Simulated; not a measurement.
# Cu2Si2Sr, r2SCAN: a self-consistent calculation at fixed positions

Program: an electronic-structure code (development build), plane waves with its own PAW datasets. The cell matches entry 7222656 of the Crystallography Open Database, at 0.995 times its volume per atom.

## Input

Lengths are in Å, energies in eV and positions fractional. Keys for the starting density, mixing and convergence are left out.

```yaml
crystal:
  lattice:
    - [0.0, 4.192477, 0.0]
    - [4.192477, 0.0, 0.0]
    - [2.096239, 2.096239, -4.991044]
  atoms:
    - { symbol: Cu, position: [0.75, 0.25, 0.5] }
    - { symbol: Cu, position: [0.25, 0.75, 0.5] }
    - { symbol: Si, position: [0.379, 0.379, 0.242] }
    - { symbol: Si, position: [0.621, 0.621, 0.758] }
    - { symbol: Sr, position: [0.0, 0.0, 0.0] }
kpoints:
  mp_grid: { grid: [5, 5, 4], shift: [0.0, 0.0, 0.5] }
magnetization:
  spin_polarized: false
scf:
  occupations: { method: methfessel_paxton, width: 0.0175 }
  lower_state_search: "off"
hamiltonian:
  pseudopotentials: { kind: paw }
  xc: r2scan
basis:
  ecutwfc: 500
```

## Result

- Free energy: -18097.5666 eV per cell, -3619.5133 eV per atom (its zero depends on the PAW datasets)
- Energy extrapolated to zero smearing: -18097.5666 eV per cell
- Valence electrons: 56
- k-points at the start of the run: 30
- Spin: not polarised

Electrons near each atom are the smooth valence density's integral over a sphere (radii in Å: Cu 1.40, Si 1.40, Sr 1.40). The spheres may overlap, only waves up to 11 Å⁻¹ are summed, and the values aren't ionic charges.

| Atom | Electrons |
|---|---|
| Cu 1 | 18.70 |
| Cu 2 | 18.70 |
| Si 3 | 3.53 |
| Si 4 | 3.53 |
| Sr 5 | 8.14 |

Long-wave Fourier components of the smooth valence density, as its integral over the cell times exp(-iG·r), in electrons:

| h k l | d, Å | Re | Im |
|---|---|---|---|
| 0 0 1 | 4.991 | -26.7 | 0.00 |
| 0 1 1 | 3.865 | 3.26 | 0.00 |
| 1 0 1 | 3.865 | 3.26 | 0.00 |
| 0 1 0 | 3.865 | 3.27 | 0.00 |
| 1 0 0 | 3.865 | 3.27 | 0.00 |
| 1 1 1 | 2.965 | -22.4 | 0.00 |
| 1 -1 0 | 2.965 | -22.4 | 0.00 |
| 0 1 2 | 2.606 | 4.65 | 0.00 |
| 0 1 -1 | 2.606 | 4.65 | 0.00 |
| 1 0 2 | 2.606 | 4.65 | 0.00 |
| 1 0 -1 | 2.606 | 4.65 | 0.00 |
| 1 1 2 | 2.549 | 30.6 | 0.00 |
| 1 1 0 | 2.549 | 30.6 | 0.00 |
| 1 -1 1 | 2.549 | 30.6 | 0.00 |

This state isn't known to be the ground state.
